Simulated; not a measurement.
# Ge2Cd2S8Li4, PBE: a self-consistent calculation at fixed positions

Program: an electronic-structure code (development build), plane waves with its own PAW datasets. The cell is a known structure type with other elements put in, at an estimated volume. It was generated, and needn't be a real material.

## Input

Lengths are in Å, energies in eV and positions fractional. Keys for the starting density, mixing and convergence are left out.

```yaml
crystal:
  lattice:
    - [7.738728, 0.0, 0.0]
    - [0.0, 6.778525, 0.0]
    - [0.0, 0.0, 6.311799]
  atoms:
    - { symbol: Ge, position: [0.5, 0.16993, 0.80797] }
    - { symbol: Ge, position: [0.0, 0.83007, 0.30797] }
    - { symbol: Cd, position: [0.5, 0.84284, 0.30459] }
    - { symbol: Cd, position: [0.0, 0.15716, 0.80459] }
    - { symbol: S, position: [0.5, 0.18476, 0.1754] }
    - { symbol: S, position: [0.0, 0.81524, 0.6754] }
    - { symbol: S, position: [0.5, 0.84406, 0.6973] }
    - { symbol: S, position: [0.0, 0.15594, 0.1973] }
    - { symbol: S, position: [0.25928, 0.3368, 0.6806] }
    - { symbol: S, position: [0.24072, 0.6632, 0.1806] }
    - { symbol: S, position: [0.74072, 0.3368, 0.6806] }
    - { symbol: S, position: [0.75928, 0.6632, 0.1806] }
    - { symbol: Li, position: [0.2453, 0.3324, 0.304] }
    - { symbol: Li, position: [0.2547, 0.6676, 0.804] }
    - { symbol: Li, position: [0.7547, 0.3324, 0.304] }
    - { symbol: Li, position: [0.7453, 0.6676, 0.804] }
kpoints:
  mp_grid: { grid: [3, 3, 3], shift: [0.0, 0.5, 0.0] }
magnetization:
  spin_polarized: false
scf:
  occupations: { method: fermi_dirac }
  lower_state_search: "off"
hamiltonian:
  pseudopotentials: { kind: paw }
  xc: pbe
basis:
  ecutwfc: 420
```

## Result

- Free energy: -33147.3784 eV per cell, -2071.7111 eV per atom (its zero depends on the PAW datasets)
- Energy extrapolated to zero smearing: -33147.3784 eV per cell
- Valence electrons: 128
- k-points at the start of the run: 8
- Spin: not polarised

Electrons near each atom are the smooth valence density's integral over a sphere (radii in Å: Ge 1.40, Cd 1.40, S 1.32, Li 1.40). The spheres may overlap, only waves up to 11 Å⁻¹ are summed, and the values aren't ionic charges.

| Atom | Electrons |
|---|---|
| Ge 1 | 13.02 |
| Ge 2 | 13.02 |
| Cd 3 | 18.86 |
| Cd 4 | 18.86 |
| S 5 | 5.39 |
| S 6 | 5.39 |
| S 7 | 5.39 |
| S 8 | 5.39 |
| S 9 | 5.37 |
| S 10 | 5.37 |
| S 11 | 5.37 |
| S 12 | 5.37 |
| Li 13 | 3.04 |
| Li 14 | 3.04 |
| Li 15 | 3.04 |
| Li 16 | 3.04 |

Long-wave Fourier components of the smooth valence density, as its integral over the cell times exp(-iG·r), in electrons:

| h k l | d, Å | Re | Im |
|---|---|---|---|
| 0 1 0 | 6.779 | 26.3 | 0.00 |
| 1 1 0 | 5.099 | 0.00 | -6.24 |
| 1 -1 0 | 5.099 | 0.00 | 6.24 |
| 1 0 1 | 4.891 | 2.22 | 8.18 |
| 1 0 -1 | 4.891 | 2.22 | -8.18 |
| 0 1 1 | 4.619 | 36.7 | -13.5 |
| 0 1 -1 | 4.619 | -36.7 | -13.5 |
| 1 1 1 | 3.966 | 1.83 | 5.64 |
| 1 1 -1 | 3.966 | 1.83 | -5.64 |
| 1 -1 1 | 3.966 | 1.83 | 5.64 |
| 1 -1 -1 | 3.966 | 1.83 | -5.64 |
| 2 0 0 | 3.869 | 43.7 | 0.00 |
| 0 2 0 | 3.389 | -39.1 | 0.00 |
| 2 1 0 | 3.360 | 42.1 | 0.00 |

This state isn't known to be the ground state.
